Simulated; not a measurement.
# P2Ag6O8, RPBE: a self-consistent calculation at fixed positions

Program: an electronic-structure code (development build), plane waves with its own PAW datasets. The cell is a slab in vacuum. It was generated, and needn't be a real material.

## Input

Lengths are in Å, energies in eV and positions fractional. Keys for the starting density, mixing and convergence are left out.

```yaml
crystal:
  lattice:
    - [6.245643, 0.0, 0.0]
    - [-0.373699, -8.450776, 0.0]
    - [0.0, 0.0, 13.909549]
  atoms:
    - { symbol: P, position: [0.003212, 0.944458, 0.033891] }
    - { symbol: P, position: [0.496895, 0.437315, 0.035741] }
    - { symbol: Ag, position: [0.247824, 0.201043, 0.196028] }
    - { symbol: Ag, position: [0.994783, 0.573978, 0.115376] }
    - { symbol: Ag, position: [0.745369, 0.198151, 0.193676] }
    - { symbol: Ag, position: [0.985859, 0.819301, 0.269669] }
    - { symbol: Ag, position: [0.488255, 0.81448, 0.114166] }
    - { symbol: Ag, position: [0.501015, 0.577931, 0.269758] }
    - { symbol: O, position: [0.349741, 0.953863, 0.253414] }
    - { symbol: O, position: [0.150549, 0.774335, 0.038847] }
    - { symbol: O, position: [0.660428, 0.584388, 0.03247] }
    - { symbol: O, position: [0.837238, 0.95111, 0.132171] }
    - { symbol: O, position: [0.655407, 0.283445, 0.041649] }
    - { symbol: O, position: [0.835552, 0.460413, 0.249456] }
    - { symbol: O, position: [0.352096, 0.44317, 0.13524] }
    - { symbol: O, position: [0.139476, 0.094783, 0.041402] }
kpoints:
  mp_grid: { grid: [3, 2, 1], shift: [0.5, 0.5, 0.0] }
magnetization:
  spin_polarized: false
scf:
  occupations: { method: fermi_dirac }
  lower_state_search: "off"
hamiltonian:
  pseudopotentials: { kind: paw }
  xc: rpbe
basis:
  ecutwfc: 420
```

## Result

- Free energy: -51650.0132 eV per cell, -3228.1258 eV per atom (its zero depends on the PAW datasets)
- Energy extrapolated to zero smearing: -51649.9169 eV per cell
- Valence electrons: 172
- k-points at the start of the run: 3
- Spin: not polarised

Electrons near each atom are the smooth valence density's integral over a sphere (radii in Å: P 1.39, Ag 1.40, O 0.95). The spheres may overlap, only waves up to 11 Å⁻¹ are summed, and the values aren't ionic charges.

| Atom | Electrons |
|---|---|
| P 1 | 6.82 |
| P 2 | 6.91 |
| Ag 3 | 17.82 |
| Ag 4 | 17.86 |
| Ag 5 | 17.80 |
| Ag 6 | 17.75 |
| Ag 7 | 17.77 |
| Ag 8 | 17.78 |
| O 9 | 5.34 |
| O 10 | 5.60 |
| O 11 | 5.73 |
| O 12 | 5.64 |
| O 13 | 5.62 |
| O 14 | 5.36 |
| O 15 | 5.70 |
| O 16 | 5.80 |

Long-wave Fourier components of the smooth valence density, as its integral over the cell times exp(-iG·r), in electrons:

| h k l | d, Å | Re | Im |
|---|---|---|---|
| 0 0 1 | 13.909 | 76.1 | -125 |
| 0 1 0 | 8.451 | -6.41 | 14.5 |
| 0 1 1 | 7.222 | 5.71 | 6.67 |
| 0 1 -1 | 7.222 | -10.3 | -0.37 |
| 0 0 2 | 6.955 | -41.4 | -73.2 |
| 1 0 0 | 6.239 | -0.43 | 1.94 |
| 1 0 1 | 5.693 | 1.79 | 1.08 |
| 1 0 -1 | 5.693 | -1.02 | -0.35 |
| 0 1 2 | 5.370 | -5.84 | 4.39 |
| 0 1 -2 | 5.370 | 2.41 | 4.87 |
| 1 -1 0 | 5.129 | 9.48 | -14.9 |
| 1 1 0 | 4.917 | 15.4 | -4.74 |
| 1 -1 1 | 4.812 | -12.9 | -11.0 |
| 1 -1 -1 | 4.812 | 2.73 | 4.34 |

This state isn't known to be the ground state.
